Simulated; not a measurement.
# Cu2CaS2Ni, B3LYP: a self-consistent calculation at fixed positions

Program: an electronic-structure code (development build), plane waves with its own PAW datasets. The cell is a crystal's, with a point defect. It was generated, and needn't be a real material.

## Input

Lengths are in Å, energies in eV and positions fractional. Keys for the starting density, mixing and convergence are left out.

```yaml
crystal:
  lattice:
    - [2.058874, 3.583813, 0.066792]
    - [-2.117733, 3.617796, 0.061056]
    - [0.009496, 0.122204, 6.874501]
  atoms:
    - { symbol: Cu, position: [0.328962, 0.323068, 0.378548], spin: 1.0 }
    - { symbol: Cu, position: [0.647206, 0.667308, 0.620379], spin: 1.0 }
    - { symbol: Ca, position: [0.994375, 0.016836, 0.002698] }
    - { symbol: S, position: [0.309723, 0.346286, 0.747237] }
    - { symbol: S, position: [0.686903, 0.672742, 0.240099] }
    - { symbol: Ni, position: [0.96431, 0.933188, 0.384929], spin: 2.0 }
kpoints:
  mp_grid: { grid: [3, 3, 2], shift: [0, 0, 0] }
magnetization:
  spin_polarized: true
scf:
  occupations: { method: fermi_dirac, width: 0.022 }
hamiltonian:
  pseudopotentials: { kind: paw }
  xc: b3lyp
basis:
  ecutwfc: 420
```

## Result

The hybrid ran on the mesh above. Its free energy and density were then corrected to a 5×5×3 mesh, by adding the change that a BLYP run showed between the two meshes.

- Free energy: -22749.7969 eV per cell, -3791.6328 eV per atom (its zero depends on the PAW datasets)
- Valence electrons: 78
- k-points at the start of the run: 10
- Spin: collinear, with every site's spin moment under 0.01 μB

Electrons near each atom are the smooth valence density's integral over a sphere (radii in Å: Cu 1.40, Ca 1.40, S 1.32, Ni 1.38). The spheres may overlap, only waves up to 11 Å⁻¹ are summed, and the values aren't ionic charges.

| Atom | Electrons |
|---|---|
| Cu 1 | 18.71 |
| Cu 2 | 18.37 |
| Ca 3 | 8.44 |
| S 4 | 5.38 |
| S 5 | 5.48 |
| Ni 6 | 17.88 |

Long-wave Fourier components of the smooth valence density, as its integral over the cell times exp(-iG·r), in electrons:

| h k l | d, Å | Re | Im |
|---|---|---|---|
| 0 0 1 | 6.871 | -29.9 | -11.5 |
| 0 1 0 | 3.638 | 1.58 | 5.12 |
| 1 1 0 | 3.599 | -1.16 | 7.16 |
| 1 0 0 | 3.587 | 1.35 | 2.21 |
| 0 0 2 | 3.436 | 3.00 | 13.7 |
| 0 1 1 | 3.236 | -2.98 | -14.1 |
| 1 1 1 | 3.236 | 26.9 | -11.4 |
| 1 0 1 | 3.207 | -2.52 | -11.6 |
| 0 1 -1 | 3.195 | 15.8 | 5.02 |
| 1 0 -1 | 3.153 | 17.1 | 9.29 |
| 1 1 -1 | 3.142 | -11.1 | -0.34 |
| 1 1 2 | 2.530 | -23.6 | 7.79 |
| 0 1 2 | 2.517 | 26.1 | 12.2 |
| 1 0 2 | 2.507 | 26.7 | 14.3 |

This state isn't known to be the ground state.
